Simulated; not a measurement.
# Hf2Pr2, PBE +U: a self-consistent calculation at fixed positions

Program: an electronic-structure code (development build), plane waves with its own PAW datasets. The cell is a known structure type with other elements put in, at an estimated volume. It was generated, and needn't be a real material.

## Input

Lengths are in Å, energies in eV and positions fractional. Keys for the starting density, mixing and convergence are left out.

```yaml
crystal:
  lattice:
    - [2.97506187, 2.97506187, 5.95012374]
    - [-2.97506187, 2.97506187, 0.0]
    - [2.97506187, 2.97506187, 0.0]
  atoms:
    - { symbol: Hf, position: [0.0, 0.0, 0.0], spin: 0.0 }
    - { symbol: Hf, position: [0.5, 0.5, 0.0], spin: 0.0 }
    - { symbol: Pr, position: [0.0, 0.5, 0.5], spin: 2.0 }
    - { symbol: Pr, position: [0.5, 0.0, 0.5], spin: 2.0 }
kpoints:
  mp_grid: { grid: [3, 4, 5], shift: [0.5, 0.5, 0.5] }
magnetization:
  spin_polarized: true
scf:
  occupations: { method: fermi_dirac }
hamiltonian:
  pseudopotentials: { kind: paw }
  xc: pbe
  hubbard:
    projectors: all-electron-ortho-atomic
    sites: [{ species: Pr, l: f, u: 4.61, j: 0.46 }]
basis:
  ecutwfc: 420
```

## Result

- Free energy: -45306.5180 eV per cell, -11326.6295 eV per atom (its zero depends on the PAW datasets)
- Energy extrapolated to zero smearing: -45306.4161 eV per cell
- Valence electrons: 78
- k-points at the start of the run: 16
- Spin: collinear
- Total spin moment of the cell: about 4.8 μB

Electrons near each atom are the smooth valence density's integral over a sphere (radii in Å: Hf 1.40, Pr 1.40). The spheres may overlap, only waves up to 11 Å⁻¹ are summed, and the values aren't ionic charges. The spin moments are the program's own, from other spheres that don't overlap.

| Atom | Electrons | Spin moment, μB |
|---|---|---|
| Hf 1 | 24.09 | 0.15 |
| Hf 2 | 24.09 | 0.15 |
| Pr 3 | 10.76 | 2.04 |
| Pr 4 | 10.76 | 2.04 |

Long-wave Fourier components of the smooth valence density, as its integral over the cell times exp(-iG·r), in electrons:

| h k l | d, Å | Re | Im |
|---|---|---|---|
| 1 -1 0 | 3.435 | 24.3 | 0.00 |
| 0 0 1 | 3.435 | 24.3 | 0.00 |
| 1 1 0 | 3.435 | 24.3 | 0.00 |
| 2 0 1 | 3.435 | 24.3 | 0.00 |
| 1 1 1 | 2.975 | 45.4 | 0.00 |
| 1 -1 1 | 2.975 | 45.4 | 0.00 |
| 2 0 0 | 2.975 | 45.4 | 0.00 |
| 0 2 0 | 2.104 | 31.3 | 0.00 |
| 1 1 -1 | 2.104 | 31.3 | 0.00 |
| 1 -1 -1 | 2.104 | 31.3 | 0.00 |
| 3 1 1 | 2.104 | 31.3 | 0.00 |
| 2 0 2 | 2.104 | 31.3 | 0.00 |
| 3 -1 1 | 2.104 | 31.3 | 0.00 |
| 0 2 1 | 1.794 | 18.0 | 0.00 |

This state isn't known to be the ground state. An open f shell has many self-consistent states, and a run often ends in a higher one.
